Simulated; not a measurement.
# Zn2Te2N4H8, RPBE: a self-consistent calculation at fixed positions

Program: an electronic-structure code (development build), plane waves with its own PAW datasets. The cell is disordered. It was generated, and needn't be a real material.

## Input

Lengths are in Å, energies in eV and positions fractional. Keys for the starting density, mixing and convergence are left out.

```yaml
crystal:
  lattice:
    - [7.536365, -0.499546, -0.694668]
    - [0.146509, 4.775197, -0.330195]
    - [-0.515965, -0.567711, 6.620018]
  atoms:
    - { symbol: Zn, position: [0.223438, 0.17185, 0.639838] }
    - { symbol: Zn, position: [0.903123, 0.534441, 0.788855] }
    - { symbol: Te, position: [0.033847, 0.589284, 0.324932] }
    - { symbol: Te, position: [0.313114, 0.943618, 0.087564] }
    - { symbol: "N", position: [0.451816, 0.66327, 0.728944] }
    - { symbol: "N", position: [0.494641, 0.337751, 0.440499] }
    - { symbol: H, position: [0.496225, 0.960356, 0.551047] }
    - { symbol: H, position: [0.953797, 0.031886, 0.769023] }
    - { symbol: H, position: [0.942405, 0.17383, 0.017993] }
    - { symbol: H, position: [0.392669, 0.424084, 0.987775] }
    - { symbol: "N", position: [0.770973, 0.168474, 0.374672] }
    - { symbol: "N", position: [0.695033, 0.727653, 0.458407] }
    - { symbol: H, position: [0.584158, 0.630535, 0.061301] }
    - { symbol: H, position: [0.63904, 0.101742, 0.076094] }
    - { symbol: H, position: [0.75086, 0.403571, 0.060359] }
    - { symbol: H, position: [0.773368, 0.841933, 0.140454] }
kpoints:
  mp_grid: { grid: [3, 4, 3], shift: [0.0, 0.0, 0.5] }
magnetization:
  spin_polarized: false
scf:
  occupations: { method: gaussian, width: 0.0171 }
  lower_state_search: "off"
hamiltonian:
  pseudopotentials: { kind: paw }
  xc: rpbe
basis:
  ecutwfc: 420
```

## Result

- Free energy: -22265.6405 eV per cell, -1391.6025 eV per atom (its zero depends on the PAW datasets)
- Energy extrapolated to zero smearing: -22265.6395 eV per cell
- Valence electrons: 84
- k-points at the start of the run: 19
- Spin: not polarised

Electrons near each atom are the smooth valence density's integral over a sphere (radii in Å: Zn 1.40, Te 1.40, N 1.02, H 0.66). The spheres may overlap, only waves up to 11 Å⁻¹ are summed, and the values aren't ionic charges.

| Atom | Electrons |
|---|---|
| Zn 1 | 10.68 |
| Zn 2 | 10.65 |
| Te 3 | 13.75 |
| Te 4 | 13.77 |
| N 5 | 4.15 |
| N 6 | 4.12 |
| H 7 | 0.42 |
| H 8 | 0.49 |
| H 9 | 0.45 |
| H 10 | 0.46 |
| N 11 | 4.12 |
| N 12 | 4.11 |
| H 13 | 0.44 |
| H 14 | 0.44 |
| H 15 | 0.47 |
| H 16 | 0.44 |

Long-wave Fourier components of the smooth valence density, as its integral over the cell times exp(-iG·r), in electrons:

| h k l | d, Å | Re | Im |
|---|---|---|---|
| 1 0 0 | 7.473 | 8.13 | -10.4 |
| 0 0 1 | 6.488 | -7.26 | -2.93 |
| 1 0 -1 | 5.369 | -3.54 | -4.83 |
| 0 1 0 | 4.723 | -5.75 | 4.01 |
| 1 0 1 | 4.535 | -3.10 | -5.89 |
| 0 1 -1 | 4.154 | 2.40 | 11.0 |
| 1 -1 0 | 4.097 | -11.3 | -17.2 |
| 1 1 0 | 3.896 | -18.7 | -12.4 |
| 2 0 0 | 3.736 | -2.00 | 10.4 |
| 1 1 -1 | 3.725 | -7.05 | -6.52 |
| 0 1 1 | 3.553 | 13.8 | 2.25 |
| 1 -1 1 | 3.542 | -12.2 | 10.8 |
| 2 0 -1 | 3.504 | 4.77 | 15.3 |
| 1 -1 -1 | 3.390 | -8.69 | -18.2 |

This state isn't known to be the ground state.
